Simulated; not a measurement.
# CoO3Ca2, a composed functional: a self-consistent calculation at fixed positions

Program: an electronic-structure code (development build), plane waves with its own PAW datasets. The cell is strained, with displaced atoms. It was generated, and needn't be a real material.

## Input

Lengths are in Å, energies in eV and positions fractional. Keys for the starting density, mixing and convergence are left out.

```yaml
crystal:
  lattice:
    - [2.500915, 2.295189, 0.035917]
    - [2.486282, -2.27967, 0.024206]
    - [1.450549, -0.02265, -10.598228]
  atoms:
    - { symbol: Co, position: [0.69547, 0.727997, 0.506539], spin: 3.0 }
    - { symbol: O, position: [0.208261, 0.144237, 0.509723] }
    - { symbol: O, position: [0.833062, 0.847029, 0.324241] }
    - { symbol: Ca, position: [0.271134, 0.295585, 0.277404] }
    - { symbol: Ca, position: [0.22678, 0.170728, 0.724619] }
    - { symbol: O, position: [0.706356, 0.704302, 0.657221] }
kpoints:
  mp_grid: { grid: [3, 3, 1], shift: [0, 0, 0] }
magnetization:
  spin_polarized: true
scf:
  occupations: { method: fermi_dirac, width: 0.0816 }
hamiltonian:
  pseudopotentials: { kind: paw }
  xc:
    exchange: pbe
    correlation: pbe
    exx: { coeff: 0.178, omega: 0.115 }
basis:
  ecutwfc: 420
```

## Result

The hybrid ran on the mesh above. Its free energy and density were then corrected to a 5×5×2 mesh, by adding the change that a PBE run showed between the two meshes.

- Free energy: -10463.9773 eV per cell, -1743.9962 eV per atom (its zero depends on the PAW datasets)
- Valence electrons: 55
- k-points at the start of the run: 5
- Spin: collinear
- Total spin moment of the cell: about 2.7 μB

Electrons near each atom are the smooth valence density's integral over a sphere (radii in Å: Co 1.39, O 0.95, Ca 1.40). The spheres may overlap, only waves up to 11 Å⁻¹ are summed, and the values aren't ionic charges. The spin moments are the program's own, from other spheres that don't overlap.

| Atom | Electrons | Spin moment, μB |
|---|---|---|
| Co 1 | 17.31 | 1.90 |
| O 2 | 5.60 | 0.04 |
| O 3 | 5.69 | 0.00 |
| Ca 4 | 8.54 | 0.00 |
| Ca 5 | 8.51 | 0.02 |
| O 6 | 5.87 | 0.03 |

Long-wave Fourier components of the smooth valence density, as its integral over the cell times exp(-iG·r), in electrons:

| h k l | d, Å | Re | Im |
|---|---|---|---|
| 0 0 1 | 10.615 | -31.4 | 0.68 |
| 0 0 2 | 5.307 | 0.20 | -2.31 |
| 0 0 3 | 3.538 | -1.87 | 4.30 |
| 1 0 0 | 3.371 | -1.92 | 4.41 |
| 0 1 0 | 3.348 | 3.85 | 6.59 |
| 1 0 1 | 3.290 | 2.41 | -11.6 |
| 0 1 1 | 3.276 | -2.94 | -10.5 |
| 1 0 -1 | 3.141 | 3.00 | -7.99 |
| 0 1 -1 | 3.116 | -0.74 | -12.1 |
| 1 0 2 | 2.955 | -2.48 | 16.1 |
| 0 1 2 | 2.950 | 0.84 | 16.0 |
| 1 0 -2 | 2.747 | -5.14 | 10.5 |
| 0 1 -2 | 2.726 | -2.74 | 12.0 |
| 0 0 4 | 2.654 | 19.6 | -4.06 |

This state isn't known to be the ground state.
